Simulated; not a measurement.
# AsC4SiH7, PBE: a self-consistent calculation at fixed positions

Program: an electronic-structure code (development build), plane waves with its own PAW datasets. The system is an isolated atom, molecule or cluster in a periodic box.

## Input

Lengths are in Å, energies in eV and positions fractional. Keys for the starting density, mixing and convergence are left out.

```yaml
crystal:
  lattice:
    - [14.831225, 0.0, 0.0]
    - [0.0, 15.386703, 0.0]
    - [0.0, 0.0, 16.556778]
  atoms:
    - { symbol: As, position: [0.394440332, 0.501009478, 0.4764247] }
    - { symbol: C, position: [0.380099246, 0.572391835, 0.570257946] }
    - { symbol: Si, position: [0.536720008, 0.533036351, 0.451647787] }
    - { symbol: C, position: [0.576359982, 0.563706197, 0.361541457] }
    - { symbol: C, position: [0.409811889, 0.39207094, 0.525331174] }
    - { symbol: C, position: [0.371762532, 0.618334984, 0.628085649] }
    - { symbol: H, position: [0.613582917, 0.530630993, 0.512374785] }
    - { symbol: H, position: [0.529193752, 0.571482435, 0.316834351] }
    - { symbol: H, position: [0.646303247, 0.583579882, 0.347032212] }
    - { symbol: H, position: [0.436324607, 0.340927872, 0.484213509] }
    - { symbol: H, position: [0.353696753, 0.369796681, 0.556903521] }
    - { symbol: H, position: [0.471970162, 0.399262093, 0.572068551] }
    - { symbol: H, position: [0.359792797, 0.659072128, 0.683165649] }
kpoints:
  mp_grid: { grid: [1, 1, 1], shift: [0.0, 0.0, 0.0] }
magnetization:
  spin_polarized: false
scf:
  occupations: { method: fermi_dirac, width: 0.0114 }
  lower_state_search: "off"
hamiltonian:
  pseudopotentials: { kind: paw }
  xc: pbe
basis:
  ecutwfc: 420
```

## Result

- Free energy: -6602.3115 eV per cell, -507.8701 eV per atom (its zero depends on the PAW datasets)
- Energy extrapolated to zero smearing: -6602.3115 eV per cell
- Valence electrons: 42
- k-points at the start of the run: 1
- Spin: not polarised

Electrons near each atom are the smooth valence density's integral over a sphere (radii in Å: As 1.40, C 1.06, Si 1.40, H 0.66). The spheres may overlap, only waves up to 11 Å⁻¹ are summed, and the values aren't ionic charges.

| Atom | Electrons |
|---|---|
| As 1 | 14.67 |
| C 2 | 4.42 |
| Si 3 | 4.17 |
| C 4 | 4.35 |
| C 5 | 4.45 |
| C 6 | 4.47 |
| H 7 | 0.69 |
| H 8 | 0.95 |
| H 9 | 0.83 |
| H 10 | 0.84 |
| H 11 | 0.93 |
| H 12 | 0.75 |
| H 13 | 0.79 |

Long-wave Fourier components of the smooth valence density, as the integral over the cell of the density times exp(-iG·r), in electrons:

| h k l | d, Å | Re | Im |
|---|---|---|---|
| 0 0 1 | 16.557 | -36.1 | -1.31 |
| 0 1 0 | 15.387 | -36.8 | 4.21 |
| 1 0 0 | 14.831 | -33.0 | -14.4 |
| 0 1 1 | 11.271 | 31.6 | 0.51 |
| 0 1 -1 | 11.271 | 32.3 | -4.20 |
| 1 0 1 | 11.047 | 33.8 | 15.5 |
| 1 0 -1 | 11.047 | 23.0 | 11.6 |
| 1 1 0 | 10.678 | 29.0 | 9.42 |
| 1 -1 0 | 10.678 | 28.9 | 15.0 |
| 1 1 1 | 8.974 | -29.0 | -10.5 |
| 1 1 -1 | 8.974 | -20.4 | -11.0 |
| 1 -1 1 | 8.974 | -29.5 | -18.3 |
| 1 -1 -1 | 8.974 | -21.8 | -7.45 |
| 0 0 2 | 8.278 | 22.9 | 1.55 |

This state isn't known to be the ground state.
